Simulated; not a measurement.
# F6ZrV, BLYP: a self-consistent calculation at fixed positions

Program: an electronic-structure code (development build), plane waves with its own PAW datasets. The cell is a slab in vacuum. It was generated, and needn't be a real material.

## Input

Lengths are in Å, energies in eV and positions fractional. Keys for the starting density, mixing and convergence are left out.

```yaml
crystal:
  lattice:
    - [8.102326, 0.0, 0.0]
    - [-0.200117, -5.648699, 0.0]
    - [0.0, 0.0, 18.53164067]
  atoms:
    - { symbol: F, position: [0.876142, 0.365554, 0.45867499] }
    - { symbol: F, position: [0.148652, 0.6017, 0.54132502] }
    - { symbol: F, position: [0.380722, 0.365701, 0.46268495] }
    - { symbol: F, position: [0.646085, 0.59712, 0.54041338] }
    - { symbol: F, position: [0.37642, 0.858956, 0.46175108] }
    - { symbol: F, position: [0.875964, 0.867856, 0.46561234] }
    - { symbol: Zr, position: [0.395853, 0.610826, 0.53577666] }
    - { symbol: V, position: [0.889332, 0.60178, 0.54003885] }
kpoints:
  mp_grid: { grid: [3, 3, 1], shift: [0.0, 0.5, 0.0] }
magnetization:
  spin_polarized: false
scf:
  occupations: { method: cold, width: 0.0437 }
  lower_state_search: "off"
hamiltonian:
  pseudopotentials: { kind: paw }
  xc: blyp
efield:
  axis: 3
  dipole_correction: true
basis:
  ecutwfc: 420
```

## Result

- Free energy: -11982.7503 eV per cell, -1497.8438 eV per atom (its zero depends on the PAW datasets)
- Energy extrapolated to zero smearing: -11982.7471 eV per cell
- Valence electrons: 67
- k-points at the start of the run: 5
- Spin: not polarised

Electrons near each atom are the smooth valence density's integral over a sphere (radii in Å: F 0.96, Zr 1.40, V 1.40). The spheres may overlap, only waves up to 11 Å⁻¹ are summed, and the values aren't ionic charges.

| Atom | Electrons |
|---|---|
| F 1 | 6.56 |
| F 2 | 6.73 |
| F 3 | 6.65 |
| F 4 | 6.74 |
| F 5 | 6.64 |
| F 6 | 6.56 |
| Zr 7 | 10.31 |
| V 8 | 11.97 |

Long-wave Fourier components of the smooth valence density, as its integral over the cell times exp(-iG·r), in electrons:

| h k l | d, Å | Re | Im |
|---|---|---|---|
| 0 0 1 | 18.532 | -64.2 | 2.42 |
| 0 0 2 | 9.266 | 56.5 | -4.15 |
| 1 0 0 | 8.097 | 0.84 | 1.53 |
| 1 0 1 | 7.420 | -1.19 | -1.00 |
| 1 0 -1 | 7.420 | -0.39 | -1.93 |
| 0 0 3 | 6.177 | -45.3 | 4.95 |
| 1 0 2 | 6.097 | 1.42 | 0.34 |
| 1 0 -2 | 6.097 | -0.14 | 2.19 |
| 0 1 0 | 5.649 | -26.5 | 20.1 |
| 0 1 1 | 5.403 | 20.3 | -25.6 |
| 0 1 -1 | 5.403 | 30.4 | -13.1 |
| 1 0 3 | 4.911 | -1.50 | 0.39 |
| 1 0 -3 | 4.911 | 0.74 | -2.30 |
| 0 1 2 | 4.823 | -12.7 | 28.7 |

This state isn't known to be the ground state.
